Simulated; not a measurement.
# YPb3, HSE06: a self-consistent calculation at fixed positions

Program: an electronic-structure code (development build), plane waves with its own PAW datasets. The cell is a known structure type with other elements put in, at an estimated volume. It was generated, and needn't be a real material.

## Input

Lengths are in Å, energies in eV and positions fractional. Keys for the starting density, mixing and convergence are left out.

```yaml
crystal:
  lattice:
    - [4.845556, 0.0, 0.0]
    - [0.0, 4.845556, 0.0]
    - [0.0, 0.0, 4.845556]
  atoms:
    - { symbol: "Y", position: [0.0, 0.0, 0.0] }
    - { symbol: Pb, position: [0.0, 0.5, 0.5] }
    - { symbol: Pb, position: [0.5, 0.0, 0.5] }
    - { symbol: Pb, position: [0.5, 0.5, 0.0] }
kpoints:
  mp_grid: { grid: [2, 2, 2], shift: [0, 0, 0] }
magnetization:
  spin_polarized: false
scf:
  occupations: { method: gaussian, width: 0.1408 }
hamiltonian:
  pseudopotentials: { kind: paw }
  xc: hse06
basis:
  ecutwfc: 420
```

## Result

The hybrid ran on the mesh above. Its free energy and density were then corrected to a 4×4×4 mesh, by adding the change that a PBE run showed between the two meshes.

- Free energy: -39582.5273 eV per cell, -9895.6318 eV per atom (its zero depends on the PAW datasets)
- Valence electrons: 53
- k-points at the start of the run: 4
- Spin: not polarised

Electrons near each atom are the smooth valence density's integral over a sphere (radii in Å: Y 1.40, Pb 1.40). The spheres may overlap, only waves up to 11 Å⁻¹ are summed, and the values aren't ionic charges.

| Atom | Electrons |
|---|---|
| Y 1 | 8.74 |
| Pb 2 | 12.05 |
| Pb 3 | 12.05 |
| Pb 4 | 12.05 |

Long-wave Fourier components of the smooth valence density, as its integral over the cell times exp(-iG·r), in electrons:

| h k l | d, Å | Re | Im |
|---|---|---|---|
| 0 0 1 | 4.846 | -2.90 | 0.00 |
| 0 1 0 | 4.846 | -2.90 | 0.00 |
| 1 0 0 | 4.846 | -2.90 | 0.00 |
| 0 1 1 | 3.426 | -2.64 | 0.00 |
| 0 1 -1 | 3.426 | -2.64 | 0.00 |
| 1 0 1 | 3.426 | -2.64 | 0.00 |
| 1 0 -1 | 3.426 | -2.64 | 0.00 |
| 1 1 0 | 3.426 | -2.64 | 0.00 |
| 1 -1 0 | 3.426 | -2.64 | 0.00 |
| 1 1 1 | 2.798 | 25.5 | 0.00 |
| 1 1 -1 | 2.798 | 25.5 | 0.00 |
| 1 -1 1 | 2.798 | 25.5 | 0.00 |
| 1 -1 -1 | 2.798 | 25.5 | 0.00 |
| 0 0 2 | 2.423 | 21.2 | 0.00 |

This state isn't known to be the ground state.
